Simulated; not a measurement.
# Si4Ce4, PBE: a self-consistent calculation at fixed positions

Program: an electronic-structure code (development build), plane waves with its own PAW datasets. The cell is strained, with displaced atoms. It was generated, and needn't be a real material.

## Input

Lengths are in Å, energies in eV and positions fractional. Keys for the starting density, mixing and convergence are left out.

```yaml
crystal:
  lattice:
    - [8.051599, 0.032929, -0.008771]
    - [0.015691, 3.821197, -0.005126]
    - [-0.006289, -0.007713, 5.799169]
  atoms:
    - { symbol: Si, position: [0.013672, 0.279836, 0.61682] }
    - { symbol: Si, position: [0.449727, 0.791051, 0.11647] }
    - { symbol: Si, position: [0.563835, 0.242476, 0.866438] }
    - { symbol: Si, position: [0.964189, 0.758077, 0.419815] }
    - { symbol: Ce, position: [0.192511, 0.241559, 0.126411] }
    - { symbol: Ce, position: [0.307971, 0.732779, 0.62551] }
    - { symbol: Ce, position: [0.676701, 0.200689, 0.349386] }
    - { symbol: Ce, position: [0.813756, 0.702051, 0.859376] }
kpoints:
  mp_grid: { grid: [3, 5, 3], shift: [0.0, 0.0, 0.0] }
magnetization:
  spin_polarized: false
scf:
  occupations: { method: fermi_dirac }
  lower_state_search: "off"
hamiltonian:
  pseudopotentials: { kind: paw }
  xc: pbe
basis:
  ecutwfc: 420
```

## Result

- Free energy: -28849.5298 eV per cell, -3606.1912 eV per atom (its zero depends on the PAW datasets)
- Energy extrapolated to zero smearing: -28849.1906 eV per cell
- Valence electrons: 64
- k-points at the start of the run: 23
- Spin: not polarised

Electrons near each atom are the smooth valence density's integral over a sphere (radii in Å: Si 1.40, Ce 1.40). The spheres may overlap, only waves up to 11 Å⁻¹ are summed, and the values aren't ionic charges.

| Atom | Electrons |
|---|---|
| Si 1 | 3.78 |
| Si 2 | 3.56 |
| Si 3 | 3.52 |
| Si 4 | 3.74 |
| Ce 5 | 9.43 |
| Ce 6 | 9.39 |
| Ce 7 | 9.43 |
| Ce 8 | 9.53 |

Long-wave Fourier components of the smooth valence density, as its integral over the cell times exp(-iG·r), in electrons:

| h k l | d, Å | Re | Im |
|---|---|---|---|
| 1 0 0 | 8.051 | -0.27 | 0.21 |
| 0 0 1 | 5.799 | -0.20 | 0.41 |
| 1 0 -1 | 4.710 | 1.51 | -1.40 |
| 1 0 1 | 4.701 | -0.08 | 1.89 |
| 2 0 0 | 4.026 | -12.3 | -0.21 |
| 0 1 0 | 3.821 | 0.03 | -0.02 |
| 1 1 0 | 3.463 | -1.39 | 0.74 |
| 1 -1 0 | 3.441 | -2.26 | -0.31 |
| 2 0 -1 | 3.310 | 8.48 | -0.53 |
| 2 0 1 | 3.304 | -10.8 | -0.42 |
| 0 1 -1 | 3.195 | 10.5 | 2.12 |
| 0 1 1 | 3.187 | -12.1 | -4.80 |
| 1 1 -1 | 2.978 | -11.3 | -2.43 |
| 1 1 1 | 2.969 | -8.34 | -2.24 |

This state isn't known to be the ground state.
